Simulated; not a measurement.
# Ba6N4Ge4, r2SCAN: a self-consistent calculation at fixed positions

Program: an electronic-structure code (development build), plane waves with its own PAW datasets. The cell is strained, with displaced atoms. It was generated, and needn't be a real material.

## Input

Lengths are in Å, energies in eV and positions fractional. Keys for the starting density, mixing and convergence are left out.

```yaml
crystal:
  lattice:
    - [9.471365, 0.193229, 0.196253]
    - [0.081284, 3.914606, -0.034931]
    - [-3.797483, -0.161529, 9.145849]
  atoms:
    - { symbol: Ba, position: [0.031639, 0.260412, 0.171871] }
    - { symbol: Ba, position: [0.976408, 0.739095, 0.828113] }
    - { symbol: "N", position: [0.07394, 0.235068, 0.678442] }
    - { symbol: "N", position: [0.929481, 0.734029, 0.316652] }
    - { symbol: "N", position: [0.185174, 0.249072, 0.004568] }
    - { symbol: "N", position: [0.817891, 0.765396, 0.996808] }
    - { symbol: Ge, position: [0.245351, 0.26003, 0.846147] }
    - { symbol: Ge, position: [0.75558, 0.752119, 0.152178] }
    - { symbol: Ge, position: [0.41589, 0.230253, 0.442953] }
    - { symbol: Ge, position: [0.577049, 0.747546, 0.552565] }
    - { symbol: Ba, position: [0.610991, 0.248771, 0.861558] }
    - { symbol: Ba, position: [0.395995, 0.747538, 0.148939] }
    - { symbol: Ba, position: [0.816889, 0.26188, 0.440864] }
    - { symbol: Ba, position: [0.191172, 0.755849, 0.557801] }
kpoints:
  mp_grid: { grid: [2, 5, 2], shift: [0.5, 0.0, 0.0] }
magnetization:
  spin_polarized: false
scf:
  occupations: { method: fermi_dirac }
  lower_state_search: "off"
hamiltonian:
  pseudopotentials: { kind: paw }
  xc: r2scan
basis:
  ecutwfc: 500
```

## Result

- Free energy: -54547.6676 eV per cell, -3896.2620 eV per atom (its zero depends on the PAW datasets)
- Energy extrapolated to zero smearing: -54547.6203 eV per cell
- Valence electrons: 136
- k-points at the start of the run: 10
- Spin: not polarised

Electrons near each atom are the smooth valence density's integral over a sphere (radii in Å: Ba 1.40, N 1.02, Ge 1.40). The spheres may overlap, only waves up to 11 Å⁻¹ are summed, and the values aren't ionic charges.

| Atom | Electrons |
|---|---|
| Ba 1 | 7.48 |
| Ba 2 | 7.47 |
| N 3 | 4.87 |
| N 4 | 4.87 |
| N 5 | 4.86 |
| N 6 | 4.87 |
| Ge 7 | 13.63 |
| Ge 8 | 13.69 |
| Ge 9 | 13.02 |
| Ge 10 | 13.00 |
| Ba 11 | 7.40 |
| Ba 12 | 7.39 |
| Ba 13 | 7.43 |
| Ba 14 | 7.44 |

Long-wave Fourier components of the smooth valence density, as the integral over the cell of the density times exp(-iG·r), in electrons:

| h k l | d, Å | Re | Im |
|---|---|---|---|
| 0 0 1 | 9.221 | -1.53 | -0.81 |
| 1 0 0 | 8.819 | 0.44 | -0.96 |
| 1 0 -1 | 7.987 | 0.48 | 0.65 |
| 1 0 1 | 5.459 | 31.2 | 1.21 |
| 1 0 -2 | 4.879 | -28.0 | 0.73 |
| 2 0 -1 | 4.698 | -41.5 | -0.64 |
| 0 0 2 | 4.611 | 12.8 | 0.43 |
| 2 0 0 | 4.410 | -5.86 | 0.42 |
| 2 0 -2 | 3.994 | 10.7 | 0.13 |
| 0 1 0 | 3.912 | 0.12 | 0.09 |
| 0 1 -1 | 3.626 | -13.9 | -0.01 |
| 1 1 0 | 3.618 | -31.5 | -0.78 |
| 1 0 2 | 3.586 | -5.65 | 0.09 |
| 0 1 1 | 3.577 | 11.7 | -0.47 |

This state isn't known to be the ground state.
